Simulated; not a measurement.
# S2As2O8, a composed functional: a self-consistent calculation at fixed positions

Program: an electronic-structure code (development build), plane waves with its own PAW datasets. The cell is a known structure type with other elements put in, at an estimated volume. It was generated, and needn't be a real material.

## Input

Lengths are in Å, energies in eV and positions fractional. Keys for the starting density, mixing and convergence are left out.

```yaml
crystal:
  lattice:
    - [-3.406518, 3.406518, 3.050728]
    - [3.406518, -3.406518, 3.050728]
    - [3.406518, 3.406518, -3.050728]
  atoms:
    - { symbol: S, position: [0.875, 0.125, 0.75] }
    - { symbol: S, position: [0.125, 0.875, 0.25] }
    - { symbol: As, position: [0.625, 0.375, 0.25] }
    - { symbol: As, position: [0.375, 0.625, 0.75] }
    - { symbol: O, position: [0.6319, 0.199, 0.4329] }
    - { symbol: O, position: [0.199, 0.2661, 0.5671] }
    - { symbol: O, position: [0.2661, 0.199, 0.0671] }
    - { symbol: O, position: [0.199, 0.6319, 0.9329] }
    - { symbol: O, position: [0.3681, 0.801, 0.5671] }
    - { symbol: O, position: [0.801, 0.3681, 0.0671] }
    - { symbol: O, position: [0.7339, 0.801, 0.9329] }
    - { symbol: O, position: [0.801, 0.7339, 0.4329] }
kpoints:
  mp_grid: { grid: [4, 4, 4], shift: [0.5, 0.5, 0.5] }
magnetization:
  spin_polarized: false
scf:
  occupations: { method: fermi_dirac }
  lower_state_search: "off"
hamiltonian:
  pseudopotentials: { kind: paw }
  xc: { exchange: { pbe: 0.78, b88: 0.22 }, correlation: lda }
basis:
  ecutwfc: 420
```

## Result

- Free energy: -16213.9010 eV per cell, -1351.1584 eV per atom (its zero depends on the PAW datasets)
- Energy extrapolated to zero smearing: -16213.8198 eV per cell
- Valence electrons: 90
- k-points at the start of the run: 11
- Spin: not polarised

Electrons near each atom are the smooth valence density's integral over a sphere (radii in Å: S 1.32, As 1.40, O 0.95). The spheres may overlap, only waves up to 11 Å⁻¹ are summed, and the values aren't ionic charges.

| Atom | Electrons |
|---|---|
| S 1 | 4.71 |
| S 2 | 4.71 |
| As 3 | 17.45 |
| As 4 | 17.45 |
| O 5 | 5.78 |
| O 6 | 5.78 |
| O 7 | 5.78 |
| O 8 | 5.78 |
| O 9 | 5.78 |
| O 10 | 5.78 |
| O 11 | 5.78 |
| O 12 | 5.78 |

Long-wave Fourier components of the smooth valence density, as its integral over the cell times exp(-iG·r), in electrons:

| h k l | d, Å | Re | Im |
|---|---|---|---|
| 0 1 0 | 4.545 | -13.0 | 0.00 |
| 0 1 -1 | 4.545 | 13.0 | 0.00 |
| 1 0 0 | 4.545 | -13.0 | 0.00 |
| 1 0 -1 | 4.545 | -13.0 | 0.00 |
| 1 -1 1 | 3.406 | -32.9 | 0.00 |
| 1 -1 -1 | 3.406 | 32.9 | 0.00 |
| 0 1 1 | 2.726 | -20.3 | 0.00 |
| 0 1 -2 | 2.726 | 20.3 | 0.00 |
| 1 0 1 | 2.726 | 20.3 | 0.00 |
| 1 0 -2 | 2.726 | 20.3 | 0.00 |
| 1 -2 0 | 2.726 | 20.3 | 0.00 |
| 1 -2 1 | 2.726 | 20.3 | 0.00 |
| 2 -1 0 | 2.726 | 20.3 | 0.00 |
| 2 -1 -1 | 2.726 | -20.3 | 0.00 |

This state isn't known to be the ground state.
